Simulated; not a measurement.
# O4S2Sc4, r2SCAN: a self-consistent calculation at fixed positions

Program: an electronic-structure code (development build), plane waves with its own PAW datasets. The cell is strained, with displaced atoms. It was generated, and needn't be a real material. It carries a charge of -1 e.

## Input

Lengths are in Å, energies in eV and positions fractional. Keys for the starting density, mixing and convergence are left out.

```yaml
crystal:
  lattice:
    - [1.915891, 3.143077, 0.033215]
    - [-1.751043, 3.047902, -0.023114]
    - [0.200358, 0.020744, 12.527216]
  atoms:
    - { symbol: O, position: [0.343572, 0.331254, 0.06533] }
    - { symbol: O, position: [0.660801, 0.67041, 0.574325] }
    - { symbol: O, position: [0.322479, 0.344711, 0.43527] }
    - { symbol: O, position: [0.682656, 0.631285, 0.934251] }
    - { symbol: S, position: [0.005946, 0.981435, 0.249258] }
    - { symbol: S, position: [0.984557, 0.03565, 0.746522] }
    - { symbol: Sc, position: [0.339376, 0.322982, 0.893002] }
    - { symbol: Sc, position: [0.638911, 0.665871, 0.394343] }
    - { symbol: Sc, position: [0.328716, 0.338453, 0.611823] }
    - { symbol: Sc, position: [0.670809, 0.671509, 0.102638] }
kpoints:
  mp_grid: { grid: [6, 6, 2], shift: [0.5, 0.5, 0.5] }
magnetization:
  spin_polarized: false
scf:
  occupations: { method: fermi_dirac }
  lower_state_search: "off"
hamiltonian:
  pseudopotentials: { kind: paw }
  xc: r2scan
total_charge: -1
basis:
  ecutwfc: 500
```

## Result

- Free energy: -12659.0031 eV per cell, -1265.9003 eV per atom (its zero depends on the PAW datasets)
- Energy extrapolated to zero smearing: -12658.9382 eV per cell
- Valence electrons: 81
- k-points at the start of the run: 36
- Spin: not polarised

Electrons near each atom are the smooth valence density's integral over a sphere (radii in Å: O 0.95, S 1.32, Sc 1.40). The spheres may overlap, only waves up to 11 Å⁻¹ are summed, and the values aren't ionic charges.

| Atom | Electrons |
|---|---|
| O 1 | 5.79 |
| O 2 | 5.77 |
| O 3 | 5.78 |
| O 4 | 5.79 |
| S 5 | 5.51 |
| S 6 | 5.55 |
| Sc 7 | 9.80 |
| Sc 8 | 9.77 |
| Sc 9 | 9.83 |
| Sc 10 | 9.84 |

Long-wave Fourier components of the smooth valence density, as the integral over the cell of the density times exp(-iG·r), in electrons:

| h k l | d, Å | Re | Im |
|---|---|---|---|
| 0 0 1 | 12.523 | 0.35 | 0.88 |
| 0 0 2 | 6.261 | 13.3 | -0.72 |
| 0 0 3 | 4.174 | 2.04 | -0.38 |
| 1 0 0 | 3.226 | -17.4 | -0.24 |
| 1 0 1 | 3.146 | 6.94 | 1.61 |
| 0 0 4 | 3.131 | -19.8 | 0.81 |
| 1 0 -1 | 3.103 | -6.09 | 1.12 |
| 1 1 0 | 3.092 | -15.2 | -0.66 |
| 0 1 0 | 3.081 | -17.3 | -0.74 |
| 0 1 -1 | 3.009 | -8.47 | -0.36 |
| 1 1 1 | 3.004 | -7.20 | -0.40 |
| 1 1 -1 | 3.001 | 5.62 | 0.99 |
| 0 1 1 | 2.974 | 8.07 | -1.37 |
| 1 0 2 | 2.902 | -13.3 | -0.35 |

This state isn't known to be the ground state.
